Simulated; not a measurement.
# Sm2Si4Ru4, r2SCAN +U: a self-consistent calculation at fixed positions

Program: an electronic-structure code (development build), plane waves with its own PAW datasets. The cell matches entry 1538169 of the Crystallography Open Database, at 1.039 times its volume per atom.

## Input

Lengths are in Å, energies in eV and positions fractional. Keys for the starting density, mixing and convergence are left out.

```yaml
crystal:
  lattice:
    - [0.0, 0.0, 9.78414601]
    - [-4.2245601, 4.2245601, 0.0]
    - [2.11228005, 2.11228005, -4.892073]
  atoms:
    - { symbol: Sm, position: [0.0, 0.0, 0.0], spin: 5.0 }
    - { symbol: Sm, position: [0.5, 0.5, 0.0], spin: 5.0 }
    - { symbol: Si, position: [0.375, 0.0, 0.0], spin: 0.0 }
    - { symbol: Si, position: [0.875, 0.5, 0.0], spin: 0.0 }
    - { symbol: Si, position: [0.125, 0.5, 0.0], spin: 0.0 }
    - { symbol: Si, position: [0.625, 0.0, 0.0], spin: 0.0 }
    - { symbol: Ru, position: [0.0, 0.75, 0.5], spin: 2.0 }
    - { symbol: Ru, position: [0.5, 0.25, 0.5], spin: 2.0 }
    - { symbol: Ru, position: [0.0, 0.25, 0.5], spin: 2.0 }
    - { symbol: Ru, position: [0.5, 0.75, 0.5], spin: 2.0 }
kpoints:
  mp_grid: { grid: [4, 3, 6], shift: [0.5, 0.0, 0.0] }
magnetization:
  spin_polarized: true
scf:
  occupations: { method: fermi_dirac }
hamiltonian:
  pseudopotentials: { kind: paw }
  xc: r2scan
  hubbard:
    projectors: atomic
    sites:
      - { species: Ru, l: d, u_eff: 0.98 }
      - { species: Sm, l: f, u_eff: 6.2 }
basis:
  ecutwfc: 500
```

## Result

- Free energy: -42639.6582 eV per cell, -4263.9658 eV per atom (its zero depends on the PAW datasets)
- Energy extrapolated to zero smearing: -42639.5783 eV per cell
- Valence electrons: 112
- k-points at the start of the run: 36 (the crystal's symmetry wasn't imposed)
- Spin: collinear
- Total spin moment of the cell: about 10.4 μB

Electrons near each atom are the smooth valence density's integral over a sphere (radii in Å: Sm 1.40, Si 1.40, Ru 1.40). The spheres may overlap, only waves up to 11 Å⁻¹ are summed, and the values aren't ionic charges. The spin moments are the program's own, from other spheres that don't overlap.

| Atom | Electrons | Spin moment, μB |
|---|---|---|
| Sm 1 | 13.52 | 5.13 |
| Sm 2 | 13.52 | 5.13 |
| Si 3 | 3.80 | -0.01 |
| Si 4 | 3.80 | -0.01 |
| Si 5 | 3.80 | -0.01 |
| Si 6 | 3.80 | -0.01 |
| Ru 7 | 15.37 | -0.03 |
| Ru 8 | 15.37 | -0.03 |
| Ru 9 | 15.37 | -0.03 |
| Ru 10 | 15.37 | -0.03 |

Long-wave Fourier components of the smooth valence density, as its integral over the cell times exp(-iG·r), in electrons:

| h k l | d, Å | Re | Im |
|---|---|---|---|
| 2 0 -1 | 4.892 | -28.5 | 0.00 |
| 1 1 0 | 3.878 | 15.8 | 0.00 |
| 1 -1 0 | 3.878 | 15.8 | 0.00 |
| 1 1 -1 | 3.878 | 15.8 | 0.00 |
| 1 -1 -1 | 3.878 | 15.8 | 0.00 |
| 0 0 1 | 2.987 | -17.5 | 0.00 |
| 0 2 0 | 2.987 | -17.4 | 0.00 |
| 3 1 -1 | 2.582 | 16.3 | 0.00 |
| 3 -1 -1 | 2.582 | 16.3 | 0.00 |
| 3 1 -2 | 2.582 | 16.3 | 0.00 |
| 3 -1 -2 | 2.582 | 16.3 | 0.00 |
| 2 0 0 | 2.550 | 46.8 | 0.00 |
| 2 2 -1 | 2.550 | 46.8 | 0.00 |
| 2 -2 -1 | 2.550 | 46.8 | 0.00 |

This state isn't known to be the ground state. An open f shell has many self-consistent states, and a run often ends in a higher one.
